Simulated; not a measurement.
# O2HgCs2Tl, PBE: a self-consistent calculation at fixed positions

Program: an electronic-structure code (development build), plane waves with its own PAW datasets. The cell is a crystal's, with a point defect. It was generated, and needn't be a real material.

## Input

Lengths are in Å, energies in eV and positions fractional. Keys for the starting density, mixing and convergence are left out.

```yaml
crystal:
  lattice:
    - [0.026502, 4.582781, -0.076528]
    - [4.461768, 0.026502, -0.035968]
    - [2.304123, 2.432276, -7.686402]
  atoms:
    - { symbol: O, position: [0.144956, 0.14078, 0.728779] }
    - { symbol: O, position: [0.873526, 0.868298, 0.267322] }
    - { symbol: Hg, position: [0.992912, 0.99528, 0.998602] }
    - { symbol: Cs, position: [0.3319, 0.331737, 0.32717] }
    - { symbol: Cs, position: [0.683459, 0.655658, 0.680915] }
    - { symbol: Tl, position: [0.47609, 0.040523, 0.020258] }
kpoints:
  mp_grid: { grid: [4, 4, 3], shift: [0.5, 0.5, 0.5] }
magnetization:
  spin_polarized: false
scf:
  occupations: { method: fermi_dirac }
  lower_state_search: "off"
hamiltonian:
  pseudopotentials: { kind: paw }
  xc: pbe
basis:
  ecutwfc: 420
```

## Result

- Free energy: -37728.6073 eV per cell, -6288.1012 eV per atom (its zero depends on the PAW datasets)
- Energy extrapolated to zero smearing: -37728.5791 eV per cell
- Valence electrons: 63
- k-points at the start of the run: 24
- Spin: not polarised

Electrons near each atom are the smooth valence density's integral over a sphere (radii in Å: O 0.95, Hg 1.40, Cs 1.40, Tl 1.40). The spheres may overlap, only waves up to 11 Å⁻¹ are summed, and the values aren't ionic charges.

| Atom | Electrons |
|---|---|
| O 1 | 5.51 |
| O 2 | 5.52 |
| Hg 3 | 19.28 |
| Cs 4 | 6.72 |
| Cs 5 | 6.71 |
| Tl 6 | 11.84 |

Long-wave Fourier components of the smooth valence density, as its integral over the cell times exp(-iG·r), in electrons:

| h k l | d, Å | Re | Im |
|---|---|---|---|
| 0 0 1 | 7.626 | 21.9 | -1.14 |
| 1 0 1 | 4.428 | 7.32 | 0.76 |
| 1 0 0 | 4.347 | 8.89 | -0.88 |
| 0 1 1 | 4.300 | 25.9 | -3.04 |
| 0 1 0 | 4.264 | 26.1 | -2.27 |
| 0 0 2 | 3.813 | 7.59 | -1.90 |
| 1 0 2 | 3.461 | 5.25 | 1.22 |
| 0 1 2 | 3.380 | 19.7 | -3.19 |
| 1 0 -1 | 3.348 | 5.28 | -1.22 |
| 0 1 -1 | 3.328 | 20.2 | 0.09 |
| 1 1 1 | 3.214 | 22.1 | 1.86 |
| 1 -1 0 | 3.178 | 22.3 | -3.53 |
| 1 1 2 | 2.999 | 2.80 | 3.74 |
| 1 -1 1 | 2.946 | 2.50 | -1.28 |

This state isn't known to be the ground state.
